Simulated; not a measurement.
# K2F6RhNa, a composed functional: a self-consistent calculation at fixed positions

Program: an electronic-structure code (development build), plane waves with its own PAW datasets. The cell matches entry 1539957 of the Crystallography Open Database, at 0.998 times its volume per atom.

## Input

Lengths are in Å, energies in eV and positions fractional. Keys for the starting density, mixing and convergence are left out.

```yaml
crystal:
  lattice:
    - [0.0, 4.177489, 4.177489]
    - [4.177489, 0.0, 4.177489]
    - [4.177489, 4.177489, 0.0]
  atoms:
    - { symbol: K, position: [0.25, 0.25, 0.25] }
    - { symbol: K, position: [0.75, 0.75, 0.75] }
    - { symbol: F, position: [0.762, 0.238, 0.238] }
    - { symbol: F, position: [0.238, 0.762, 0.238] }
    - { symbol: F, position: [0.238, 0.762, 0.762] }
    - { symbol: F, position: [0.762, 0.238, 0.762] }
    - { symbol: F, position: [0.238, 0.238, 0.762] }
    - { symbol: F, position: [0.762, 0.762, 0.238] }
    - { symbol: Rh, position: [0.0, 0.0, 0.0] }
    - { symbol: Na, position: [0.5, 0.5, 0.5] }
kpoints:
  mp_grid: { grid: [2, 2, 2], shift: [0, 0, 0] }
magnetization:
  spin_polarized: false
scf:
  occupations: { method: fermi_dirac, width: 0.022 }
hamiltonian:
  pseudopotentials: { kind: paw }
  xc:
    exchange: pbe
    correlation: pbe
    exx: [{ coeff: 0.334, omega: 1.103 }, { coeff: 0.076 }]
basis:
  ecutwfc: 420
```

## Result

The hybrid ran on the mesh above. Its free energy and density were then corrected to a 4×4×4 mesh, by adding the change that a PBE run showed between the two meshes.

- Free energy: -15823.9172 eV per cell, -1582.3917 eV per atom (its zero depends on the PAW datasets)
- Valence electrons: 86
- k-points at the start of the run: 3
- Spin: not polarised

Electrons near each atom are the smooth valence density's integral over a sphere (radii in Å: K 1.40, F 0.96, Rh 1.40, Na 1.40). The spheres may overlap, only waves up to 11 Å⁻¹ are summed, and the values aren't ionic charges.

| Atom | Electrons |
|---|---|
| K 1 | 7.81 |
| K 2 | 7.81 |
| F 3 | 6.75 |
| F 4 | 6.75 |
| F 5 | 6.75 |
| F 6 | 6.75 |
| F 7 | 6.75 |
| F 8 | 6.75 |
| Rh 9 | 16.60 |
| Na 10 | 8.61 |

Long-wave Fourier components of the smooth valence density, as its integral over the cell times exp(-iG·r), in electrons:

| h k l | d, Å | Re | Im |
|---|---|---|---|
| 0 0 1 | 4.824 | 8.89 | 0.00 |
| 0 1 0 | 4.824 | 8.89 | 0.00 |
| 1 0 0 | 4.824 | 8.89 | 0.00 |
| 1 1 1 | 4.824 | 8.89 | 0.00 |
| 0 1 1 | 4.178 | 20.3 | 0.00 |
| 1 0 1 | 4.178 | 20.3 | 0.00 |
| 1 1 0 | 4.178 | 20.3 | 0.00 |
| 0 1 -1 | 2.954 | 16.2 | 0.00 |
| 1 0 -1 | 2.954 | 16.2 | 0.00 |
| 1 1 2 | 2.954 | 16.2 | 0.00 |
| 1 -1 0 | 2.954 | 16.2 | 0.00 |
| 1 2 1 | 2.954 | 16.2 | 0.00 |
| 2 1 1 | 2.954 | 16.2 | 0.00 |
| 0 1 2 | 2.519 | 2.07 | 0.00 |

This state isn't known to be the ground state.
